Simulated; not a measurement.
# EuCo2Al9, a composed functional: a self-consistent calculation at fixed positions

Program: an electronic-structure code (development build), plane waves with its own PAW datasets. The cell is a slab in vacuum. It was generated, and needn't be a real material.

## Input

Lengths are in Å, energies in eV and positions fractional. Keys for the starting density, mixing and convergence are left out.

```yaml
crystal:
  lattice:
    - [3.877511, 0.0, 0.0]
    - [-0.150381, -7.949954, 0.0]
    - [0.0, 0.0, 22.27814125]
  atoms:
    - { symbol: Eu, position: [0.010495, 0.954811, 0.38632451] }
    - { symbol: Co, position: [0.980899, 0.479317, 0.47276054] }
    - { symbol: Co, position: [0.023299, 0.986059, 0.59414115] }
    - { symbol: Al, position: [0.070526, 0.714535, 0.53453705] }
    - { symbol: Al, position: [0.949132, 0.188517, 0.51747105] }
    - { symbol: Al, position: [0.993565, 0.447008, 0.38153991] }
    - { symbol: Al, position: [0.497104, 0.260485, 0.43096062] }
    - { symbol: Al, position: [0.508229, 0.793595, 0.61661999] }
    - { symbol: Al, position: [0.552732, 0.479288, 0.55301164] }
    - { symbol: Al, position: [0.539875, 0.149388, 0.61846009] }
    - { symbol: Al, position: [0.46331, 0.655877, 0.4430643] }
    - { symbol: Al, position: [0.513511, 0.935961, 0.50316851] }
kpoints:
  mp_grid: { grid: [5, 3, 1], shift: [0.5, 0.5, 0.0] }
magnetization:
  spin_polarized: false
scf:
  occupations: { method: fermi_dirac }
  lower_state_search: "off"
hamiltonian:
  pseudopotentials: { kind: paw }
  xc: { exchange: { b88: 0.37, slater: 0.63 }, correlation: pbe }
efield:
  axis: 3
  dipole_correction: true
  amplitude: -0.229
basis:
  ecutwfc: 420
```

## Result

- Free energy: -23368.8450 eV per cell, -1947.4038 eV per atom (its zero depends on the PAW datasets)
- Energy extrapolated to zero smearing: -23368.2870 eV per cell
- Valence electrons: 78
- k-points at the start of the run: 8
- Spin: not polarised

Electrons near each atom are the smooth valence density's integral over a sphere (radii in Å: Eu 1.40, Co 1.39, Al 1.40). The spheres may overlap, only waves up to 11 Å⁻¹ are summed, and the values aren't ionic charges.

| Atom | Electrons |
|---|---|
| Eu 1 | 14.71 |
| Co 2 | 17.19 |
| Co 3 | 16.87 |
| Al 4 | 2.41 |
| Al 5 | 2.20 |
| Al 6 | 2.29 |
| Al 7 | 2.05 |
| Al 8 | 2.04 |
| Al 9 | 2.01 |
| Al 10 | 1.99 |
| Al 11 | 2.22 |
| Al 12 | 2.18 |

Long-wave Fourier components of the smooth valence density, as its integral over the cell times exp(-iG·r), in electrons:

| h k l | d, Å | Re | Im |
|---|---|---|---|
| 0 0 1 | 22.278 | -66.6 | -2.68 |
| 0 0 2 | 11.139 | 38.6 | 3.78 |
| 0 1 0 | 7.950 | 13.2 | 3.51 |
| 0 1 1 | 7.487 | -7.00 | 2.51 |
| 0 1 -1 | 7.487 | -7.74 | -7.41 |
| 0 0 3 | 7.426 | -7.87 | -3.13 |
| 0 1 2 | 6.471 | -7.33 | -9.76 |
| 0 1 -2 | 6.471 | -6.79 | 9.38 |
| 0 0 4 | 5.569 | -12.7 | 2.17 |
| 0 1 3 | 5.427 | 22.3 | 16.6 |
| 0 1 -3 | 5.427 | 23.4 | -10.4 |
| 0 1 4 | 4.561 | -30.6 | -21.0 |
| 0 1 -4 | 4.561 | -34.3 | 11.2 |
| 0 0 5 | 4.456 | 18.1 | -2.98 |

This state isn't known to be the ground state.
